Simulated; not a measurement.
# Ti4Zr6Ga6, PBE: a self-consistent calculation at fixed positions

Program: an electronic-structure code (development build), plane waves with its own PAW datasets. The cell is strained, with displaced atoms. It was generated, and needn't be a real material.

## Input

Lengths are in Å, energies in eV and positions fractional. Keys for the starting density, mixing and convergence are left out.

```yaml
crystal:
  lattice:
    - [8.051207, -0.160951, 0.19125]
    - [-4.164991, 7.167602, -0.214656]
    - [0.133014, -0.095593, 5.730091]
  atoms:
    - { symbol: Ti, position: [0.311194, 0.651457, 0.061835] }
    - { symbol: Ti, position: [0.675724, 0.359407, 0.525068] }
    - { symbol: Ti, position: [0.702578, 0.316682, 0.99458] }
    - { symbol: Ti, position: [0.337009, 0.686638, 0.480667] }
    - { symbol: Zr, position: [0.280197, 0.009909, 0.215804] }
    - { symbol: Zr, position: [0.237175, 0.220238, 0.743829] }
    - { symbol: Zr, position: [0.946038, 0.222396, 0.202597] }
    - { symbol: Zr, position: [0.734244, 0.990493, 0.719703] }
    - { symbol: Zr, position: [0.75621, 0.77442, 0.2501] }
    - { symbol: Zr, position: [0.020567, 0.768369, 0.733761] }
    - { symbol: Ga, position: [0.606813, 0.015129, 0.230465] }
    - { symbol: Ga, position: [0.639635, 0.62204, 0.745209] }
    - { symbol: Ga, position: [0.007458, 0.586836, 0.260643] }
    - { symbol: Ga, position: [0.357815, 0.992601, 0.729462] }
    - { symbol: Ga, position: [0.406728, 0.374078, 0.258461] }
    - { symbol: Ga, position: [0.981311, 0.371001, 0.756532] }
kpoints:
  mp_grid: { grid: [3, 3, 3], shift: [0.0, 0.0, 0.0] }
magnetization:
  spin_polarized: false
scf:
  occupations: { method: fermi_dirac }
  lower_state_search: "off"
hamiltonian:
  pseudopotentials: { kind: paw }
  xc: pbe
basis:
  ecutwfc: 420
```

## Result

- Free energy: -57802.6654 eV per cell, -3612.6666 eV per atom (its zero depends on the PAW datasets)
- Energy extrapolated to zero smearing: -57802.3845 eV per cell
- Valence electrons: 198
- k-points at the start of the run: 14
- Spin: not polarised

Electrons near each atom are the smooth valence density's integral over a sphere (radii in Å: Ti 1.40, Zr 1.40, Ga 1.40). The spheres may overlap, only waves up to 11 Å⁻¹ are summed, and the values aren't ionic charges.

| Atom | Electrons |
|---|---|
| Ti 1 | 10.84 |
| Ti 2 | 10.78 |
| Ti 3 | 10.94 |
| Ti 4 | 10.84 |
| Zr 5 | 10.00 |
| Zr 6 | 9.92 |
| Zr 7 | 10.11 |
| Zr 8 | 9.95 |
| Zr 9 | 9.85 |
| Zr 10 | 10.04 |
| Ga 11 | 12.55 |
| Ga 12 | 12.15 |
| Ga 13 | 12.30 |
| Ga 14 | 12.49 |
| Ga 15 | 12.08 |
| Ga 16 | 12.30 |

Long-wave Fourier components of the smooth valence density, as its integral over the cell times exp(-iG·r), in electrons:

| h k l | d, Å | Re | Im |
|---|---|---|---|
| 1 -1 0 | 7.110 | -21.8 | -3.43 |
| 0 1 0 | 7.080 | -6.19 | -2.63 |
| 1 0 0 | 6.879 | -10.1 | 4.55 |
| 0 0 1 | 5.723 | -0.20 | -2.78 |
| 1 -1 1 | 4.587 | 3.95 | 11.7 |
| 0 1 -1 | 4.522 | 0.61 | -9.92 |
| 1 0 1 | 4.452 | 1.83 | 7.37 |
| 0 1 1 | 4.383 | 3.35 | -3.88 |
| 1 0 -1 | 4.349 | 7.14 | -6.11 |
| 1 -1 -1 | 4.340 | -12.2 | -2.37 |
| 1 -2 0 | 4.141 | -2.11 | -2.31 |
| 2 -1 0 | 4.020 | -19.2 | 4.94 |
| 1 1 0 | 4.004 | -5.13 | -5.89 |
| 2 -2 0 | 3.555 | 4.46 | -8.67 |

This state isn't known to be the ground state.
